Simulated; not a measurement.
# F6NaMnCs2, a composed functional: a self-consistent calculation at fixed positions

Program: an electronic-structure code (development build), plane waves with its own PAW datasets. The cell is strained, with displaced atoms. It was generated, and needn't be a real material.

## Input

Lengths are in Å, energies in eV and positions fractional. Keys for the starting density, mixing and convergence are left out.

```yaml
crystal:
  lattice:
    - [-0.126117, 4.675296, 4.614984]
    - [4.336791, 0.156694, 4.332173]
    - [4.507979, 4.563673, -0.014494]
  atoms:
    - { symbol: F, position: [0.813299, 0.226507, 0.223517] }
    - { symbol: F, position: [0.226012, 0.755879, 0.23449] }
    - { symbol: F, position: [0.192438, 0.780957, 0.837939] }
    - { symbol: F, position: [0.815493, 0.178655, 0.792116] }
    - { symbol: F, position: [0.26124, 0.19992, 0.763229] }
    - { symbol: F, position: [0.809952, 0.769355, 0.262243] }
    - { symbol: Na, position: [0.505251, 0.496117, 0.511871] }
    - { symbol: Mn, position: [0.015132, 0.012886, 0.995361] }
    - { symbol: Cs, position: [0.309935, 0.247037, 0.237472] }
    - { symbol: Cs, position: [0.752713, 0.725674, 0.777226] }
kpoints:
  mp_grid: { grid: [4, 4, 4], shift: [0.5, 0.0, 0.5] }
magnetization:
  spin_polarized: false
scf:
  occupations: { method: fermi_dirac, width: 0.0693 }
  lower_state_search: "off"
hamiltonian:
  pseudopotentials: { kind: paw }
  xc: { exchange: slater, correlation: pbe }
basis:
  ecutwfc: 420
```

## Result

- Free energy: -20866.4986 eV per cell, -2086.6499 eV per atom (its zero depends on the PAW datasets)
- Energy extrapolated to zero smearing: -20866.3685 eV per cell
- Valence electrons: 84
- k-points at the start of the run: 32
- Spin: not polarised

Electrons near each atom are the smooth valence density's integral over a sphere (radii in Å: F 0.96, Na 1.40, Mn 1.40, Cs 1.40). The spheres may overlap, only waves up to 11 Å⁻¹ are summed, and the values aren't ionic charges.

| Atom | Electrons |
|---|---|
| F 1 | 6.63 |
| F 2 | 6.62 |
| F 3 | 6.70 |
| F 4 | 6.66 |
| F 5 | 6.63 |
| F 6 | 6.61 |
| Na 7 | 8.17 |
| Mn 8 | 15.54 |
| Cs 9 | 6.66 |
| Cs 10 | 6.66 |

Long-wave Fourier components of the smooth valence density, as its integral over the cell times exp(-iG·r), in electrons:

| h k l | d, Å | Re | Im |
|---|---|---|---|
| 1 0 0 | 5.398 | 13.4 | -1.51 |
| 0 0 1 | 5.224 | 13.5 | -0.33 |
| 1 1 1 | 5.197 | 15.8 | -3.00 |
| 0 1 0 | 4.962 | 12.2 | -0.41 |
| 1 0 1 | 4.535 | 22.7 | -3.06 |
| 0 1 1 | 4.478 | 23.5 | 2.69 |
| 1 1 0 | 4.467 | 22.6 | 0.87 |
| 2 1 1 | 3.282 | 15.3 | -2.91 |
| 1 0 -1 | 3.274 | 15.9 | -2.44 |
| 1 1 2 | 3.207 | 14.6 | -1.59 |
| 1 -1 0 | 3.166 | 15.4 | -2.74 |
| 0 1 -1 | 3.091 | 13.5 | -2.64 |
| 1 2 1 | 3.062 | 14.3 | 2.73 |
| 2 1 0 | 2.792 | 9.14 | -1.72 |

This state isn't known to be the ground state.
